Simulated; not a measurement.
# P6Sc2Al6, PBE: a self-consistent calculation at fixed positions

Program: an electronic-structure code (development build), plane waves with its own PAW datasets. The cell is a known structure type with other elements put in, then strained and with its atoms displaced. It was generated, and needn't be a real material.

## Input

Lengths are in Å, energies in eV and positions fractional. Keys for the starting density, mixing and convergence are left out.

```yaml
crystal:
  lattice:
    - [3.845322, 0.020214, -0.003772]
    - [-1.905155, 3.224406, 0.03928]
    - [-0.01886, 0.21591, 18.055454]
  atoms:
    - { symbol: P, position: [0.336114, 0.670606, 0.25055] }
    - { symbol: P, position: [0.640478, 0.330287, 0.753477] }
    - { symbol: P, position: [0.311875, 0.629986, 0.585105] }
    - { symbol: P, position: [0.692126, 0.327172, 0.08994] }
    - { symbol: P, position: [0.317099, 0.680516, 0.911746] }
    - { symbol: P, position: [0.651896, 0.2692, 0.411785] }
    - { symbol: Sc, position: [0.944908, 0.989088, 0.002329] }
    - { symbol: Sc, position: [0.03962, 0.999058, 0.499011] }
    - { symbol: Al, position: [0.336353, 0.669486, 0.139021] }
    - { symbol: Al, position: [0.677649, 0.338894, 0.623081] }
    - { symbol: Al, position: [0.35392, 0.661773, 0.375501] }
    - { symbol: Al, position: [0.677684, 0.334508, 0.863842] }
    - { symbol: Al, position: [0.391545, 0.684763, 0.75228] }
    - { symbol: Al, position: [0.730572, 0.403227, 0.248081] }
kpoints:
  mp_grid: { grid: [5, 6, 1], shift: [0.5, 0.0, 0.0] }
magnetization:
  spin_polarized: false
scf:
  occupations: { method: fermi_dirac }
  lower_state_search: "off"
hamiltonian:
  pseudopotentials: { kind: paw }
  xc: pbe
basis:
  ecutwfc: 420
```

## Result

- Free energy: -12030.7355 eV per cell, -859.3383 eV per atom (its zero depends on the PAW datasets)
- Energy extrapolated to zero smearing: -12030.6108 eV per cell
- Valence electrons: 70
- k-points at the start of the run: 16
- Spin: not polarised

Electrons near each atom are the smooth valence density's integral over a sphere (radii in Å: P 1.39, Sc 1.40, Al 1.40). The spheres may overlap, only waves up to 11 Å⁻¹ are summed, and the values aren't ionic charges.

| Atom | Electrons |
|---|---|
| P 1 | 5.46 |
| P 2 | 5.46 |
| P 3 | 4.97 |
| P 4 | 4.90 |
| P 5 | 4.87 |
| P 6 | 5.01 |
| Sc 7 | 9.67 |
| Sc 8 | 9.77 |
| Al 9 | 2.82 |
| Al 10 | 2.59 |
| Al 11 | 2.74 |
| Al 12 | 2.86 |
| Al 13 | 2.84 |
| Al 14 | 2.79 |

Long-wave Fourier components of the smooth valence density, as its integral over the cell times exp(-iG·r), in electrons:

| h k l | d, Å | Re | Im |
|---|---|---|---|
| 0 0 1 | 18.052 | -0.28 | -0.40 |
| 0 0 2 | 9.026 | 13.8 | 0.13 |
| 0 0 3 | 6.017 | -1.45 | -0.42 |
| 0 0 4 | 4.513 | 12.6 | -0.64 |
| 0 0 5 | 3.610 | 0.95 | -0.36 |
| 1 0 0 | 3.321 | 4.57 | 0.60 |
| 1 -1 0 | 3.290 | 3.88 | 0.69 |
| 1 0 1 | 3.272 | 0.13 | 3.76 |
| 1 0 -1 | 3.260 | 0.30 | 4.92 |
| 1 -1 -1 | 3.244 | -1.33 | 2.41 |
| 0 1 0 | 3.234 | 5.59 | 0.21 |
| 1 -1 1 | 3.228 | 0.51 | 3.73 |
| 0 1 1 | 3.196 | 0.40 | 0.48 |
| 0 1 -1 | 3.170 | -0.68 | 1.34 |

This state isn't known to be the ground state.
